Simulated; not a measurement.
# Cr2Br2, a composed functional: a self-consistent calculation at fixed positions

Program: an electronic-structure code (development build), plane waves with its own PAW datasets. The cell is a known structure type with other elements put in, at an estimated volume. It was generated, and needn't be a real material.

## Input

Lengths are in Å, energies in eV and positions fractional. Keys for the starting density, mixing and convergence are left out.

```yaml
crystal:
  lattice:
    - [4.660179, 0.0, 0.0]
    - [0.0, 4.660179, 0.0]
    - [0.0, 0.0, 4.468888]
  atoms:
    - { symbol: Cr, position: [0.0, 0.5, 0.5], spin: 3.0 }
    - { symbol: Cr, position: [0.5, 0.0, 0.5], spin: -3.0 }
    - { symbol: Br, position: [0.0, 0.0, 0.0], spin: 0.0 }
    - { symbol: Br, position: [0.5, 0.5, 0.0], spin: 0.0 }
kpoints:
  mp_grid: { grid: [4, 4, 4], shift: [0, 0, 0] }
magnetization:
  spin_polarized: true
scf:
  occupations: { method: fermi_dirac }
hamiltonian:
  pseudopotentials: { kind: paw }
  xc: { exchange: pbesol, correlation: pbesol, exx: { coeff: 0.347 } }
basis:
  ecutwfc: 420
```

## Result

- Free energy: -12234.5126 eV per cell, -3058.6282 eV per atom (its zero depends on the PAW datasets)
- Energy extrapolated to zero smearing: -12234.5126 eV per cell
- Valence electrons: 42
- k-points at the start of the run: 18
- Spin: collinear
- Total spin moment of the cell: about 0.0 μB

Electrons near each atom are the smooth valence density's integral over a sphere (radii in Å: Cr 1.40, Br 1.40). The spheres may overlap, only waves up to 11 Å⁻¹ are summed, and the values aren't ionic charges. The spin moments are the program's own, from other spheres that don't overlap.

| Atom | Electrons | Spin moment, μB |
|---|---|---|
| Cr 1 | 12.74 | 4.52 |
| Cr 2 | 12.74 | -4.52 |
| Br 3 | 6.09 | 0.00 |
| Br 4 | 6.09 | 0.00 |

Long-wave Fourier components of the smooth valence density, as its integral over the cell times exp(-iG·r), in electrons:

| h k l | d, Å | Re | Im |
|---|---|---|---|
| 0 0 1 | 4.469 | -13.2 | 0.00 |
| 1 1 0 | 3.295 | -13.2 | 0.00 |
| 1 -1 0 | 3.295 | -13.2 | 0.00 |
| 1 1 1 | 2.652 | 21.9 | 0.00 |
| 1 1 -1 | 2.652 | 21.9 | 0.00 |
| 1 -1 1 | 2.652 | 21.9 | 0.00 |
| 1 -1 -1 | 2.652 | 21.9 | 0.00 |
| 0 2 0 | 2.330 | 18.8 | 0.00 |
| 2 0 0 | 2.330 | 18.8 | 0.00 |
| 0 0 2 | 2.234 | 18.0 | 0.00 |
| 0 2 1 | 2.066 | -12.5 | 0.00 |
| 0 2 -1 | 2.066 | -12.5 | 0.00 |
| 2 0 1 | 2.066 | -12.5 | 0.00 |
| 2 0 -1 | 2.066 | -12.5 | 0.00 |

This state isn't known to be the ground state.
